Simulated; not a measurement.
# Yb2C2N6H6, PBE: a self-consistent calculation at fixed positions

Program: an electronic-structure code (development build), plane waves with its own PAW datasets. The cell is disordered. It was generated, and needn't be a real material.

## Input

Lengths are in Å, energies in eV and positions fractional. Keys for the starting density, mixing and convergence are left out.

```yaml
crystal:
  lattice:
    - [6.682409, -0.648513, -0.648348]
    - [-0.001758, 5.565169, -0.037663]
    - [-1.181091, -0.565189, 4.725733]
  atoms:
    - { symbol: Yb, position: [0.287102, 0.229213, 0.859763] }
    - { symbol: Yb, position: [0.128816, 0.748721, 0.225221] }
    - { symbol: C, position: [0.449109, 0.778723, 0.958839] }
    - { symbol: C, position: [0.681279, 0.895691, 0.352984] }
    - { symbol: "N", position: [0.811942, 0.399437, 0.769705] }
    - { symbol: "N", position: [0.539196, 0.931704, 0.652879] }
    - { symbol: "N", position: [0.806563, 0.108819, 0.962892] }
    - { symbol: "N", position: [0.687543, 0.56516, 0.139575] }
    - { symbol: "N", position: [0.911009, 0.684318, 0.619654] }
    - { symbol: "N", position: [0.07851, 0.250626, 0.269785] }
    - { symbol: H, position: [0.583507, 0.498448, 0.77228] }
    - { symbol: H, position: [0.386109, 0.584261, 0.63402] }
    - { symbol: H, position: [0.661697, 0.206156, 0.165714] }
    - { symbol: H, position: [0.660959, 0.431266, 0.419643] }
    - { symbol: H, position: [0.893796, 0.055275, 0.311402] }
    - { symbol: H, position: [0.790407, 0.808864, 0.843015] }
kpoints:
  mp_grid: { grid: [3, 4, 4], shift: [0.5, 0.5, 0.5] }
magnetization:
  spin_polarized: false
scf:
  occupations: { method: fermi_dirac }
  lower_state_search: "off"
hamiltonian:
  pseudopotentials: { kind: paw }
  xc: pbe
basis:
  ecutwfc: 420
```

## Result

- Free energy: -30463.9692 eV per cell, -1903.9981 eV per atom (its zero depends on the PAW datasets)
- Energy extrapolated to zero smearing: -30463.7753 eV per cell
- Valence electrons: 92
- k-points at the start of the run: 24
- Spin: not polarised

Electrons near each atom are the smooth valence density's integral over a sphere (radii in Å: Yb 1.40, C 1.06, N 1.02, H 0.66). The spheres may overlap, only waves up to 11 Å⁻¹ are summed, and the values aren't ionic charges.

| Atom | Electrons |
|---|---|
| Yb 1 | 21.85 |
| Yb 2 | 21.85 |
| C 3 | 3.22 |
| C 4 | 3.16 |
| N 5 | 4.33 |
| N 6 | 4.41 |
| N 7 | 4.37 |
| N 8 | 4.39 |
| N 9 | 4.37 |
| N 10 | 4.46 |
| H 11 | 0.49 |
| H 12 | 0.56 |
| H 13 | 0.49 |
| H 14 | 0.45 |
| H 15 | 0.52 |
| H 16 | 0.47 |

Long-wave Fourier components of the smooth valence density, as its integral over the cell times exp(-iG·r), in electrons:

| h k l | d, Å | Re | Im |
|---|---|---|---|
| 1 0 0 | 6.324 | 8.78 | -17.7 |
| 0 1 0 | 5.467 | 2.77 | 3.00 |
| 0 0 1 | 4.585 | 17.3 | -1.74 |
| 1 0 -1 | 4.499 | -0.40 | 7.33 |
| 1 -1 0 | 4.464 | 2.01 | -13.6 |
| 1 1 0 | 3.870 | -9.49 | 6.27 |
| 0 1 -1 | 3.831 | -26.6 | -12.8 |
| 1 1 -1 | 3.574 | -9.85 | 25.4 |
| 1 -1 -1 | 3.381 | 10.7 | -20.0 |
| 0 1 1 | 3.263 | 26.6 | -9.66 |
| 1 0 1 | 3.232 | -4.15 | -26.8 |
| 2 0 0 | 3.162 | -16.9 | -8.87 |
| 2 0 -1 | 3.143 | 18.4 | 12.6 |
| 1 -1 1 | 3.043 | 4.71 | 13.2 |

This state isn't known to be the ground state.
